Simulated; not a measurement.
# Ag4As4, r2SCAN with spin-orbit coupling: a self-consistent calculation at fixed positions

Program: an electronic-structure code (development build), plane waves with its own PAW datasets. The cell is a known structure type with other elements put in, then strained and with its atoms displaced. It was generated, and needn't be a real material.

## Input

Lengths are in Å, energies in eV and positions fractional. Keys for the starting density, mixing and convergence are left out.

```yaml
crystal:
  lattice:
    - [-8.016545, 0.003469, 0.004663]
    - [-0.001556, -4.198553, 5.799455]
    - [-0.00519, 4.185687, 5.790137]
  atoms:
    - { symbol: Ag, position: [0.874306, 0.922313, 0.838239] }
    - { symbol: Ag, position: [0.639853, 0.413472, 0.380936] }
    - { symbol: Ag, position: [0.396163, 0.633007, 0.695749] }
    - { symbol: Ag, position: [0.117552, 0.06548, 0.11682] }
    - { symbol: As, position: [0.758337, 0.885643, 0.367669] }
    - { symbol: As, position: [0.285567, 0.605001, 0.101534] }
    - { symbol: As, position: [0.246143, 0.1395, 0.682734] }
    - { symbol: As, position: [0.720374, 0.384511, 0.866982] }
kpoints:
  mp_grid: { grid: [3, 3, 3], shift: [0.0, 0.5, 0.5] }
magnetization:
  noncollinear: true
  spin_orbit: true
scf:
  occupations: { method: methfessel_paxton, width: 0.02 }
hamiltonian:
  pseudopotentials: { kind: paw_fr }
  xc: r2scan
basis:
  ecutwfc: 500
```

## Result

- Free energy: -49815.8495 eV per cell, -6226.9812 eV per atom (its zero depends on the PAW datasets)
- Energy extrapolated to zero smearing: -49815.8496 eV per cell
- Valence electrons: 136
- k-points at the start of the run: 14
- Spin: spinor wavefunctions, with every site's spin moment under 0.01 μB

Electrons near each atom are the smooth valence density's integral over a sphere (radii in Å: Ag 1.40, As 1.40). The spheres may overlap, only waves up to 11 Å⁻¹ are summed, and the values aren't ionic charges.

| Atom | Electrons |
|---|---|
| Ag 1 | 17.70 |
| Ag 2 | 17.69 |
| Ag 3 | 17.73 |
| Ag 4 | 17.72 |
| As 5 | 13.44 |
| As 6 | 13.44 |
| As 7 | 13.43 |
| As 8 | 13.42 |

Long-wave Fourier components of the smooth valence density, as its integral over the cell times exp(-iG·r), in electrons:

| h k l | d, Å | Re | Im |
|---|---|---|---|
| 1 0 0 | 8.017 | -4.45 | 3.66 |
| 0 1 0 | 6.800 | 2.79 | 2.93 |
| 0 0 1 | 6.786 | 8.87 | 12.1 |
| 0 1 1 | 5.795 | 6.56 | 1.00 |
| 1 -1 0 | 5.186 | 41.7 | 1.57 |
| 1 1 0 | 5.186 | 45.2 | -5.68 |
| 1 0 1 | 5.183 | 27.6 | -16.7 |
| 1 0 -1 | 5.176 | 17.4 | -9.27 |
| 1 1 1 | 4.699 | 16.0 | 2.81 |
| 1 -1 -1 | 4.694 | 3.33 | 0.66 |
| 0 1 -1 | 4.192 | 9.24 | -0.36 |
| 2 0 0 | 4.008 | -41.9 | 1.22 |
| 1 -1 1 | 3.716 | -5.54 | 6.62 |
| 1 1 -1 | 3.713 | 11.6 | -2.57 |

This state isn't known to be the ground state.
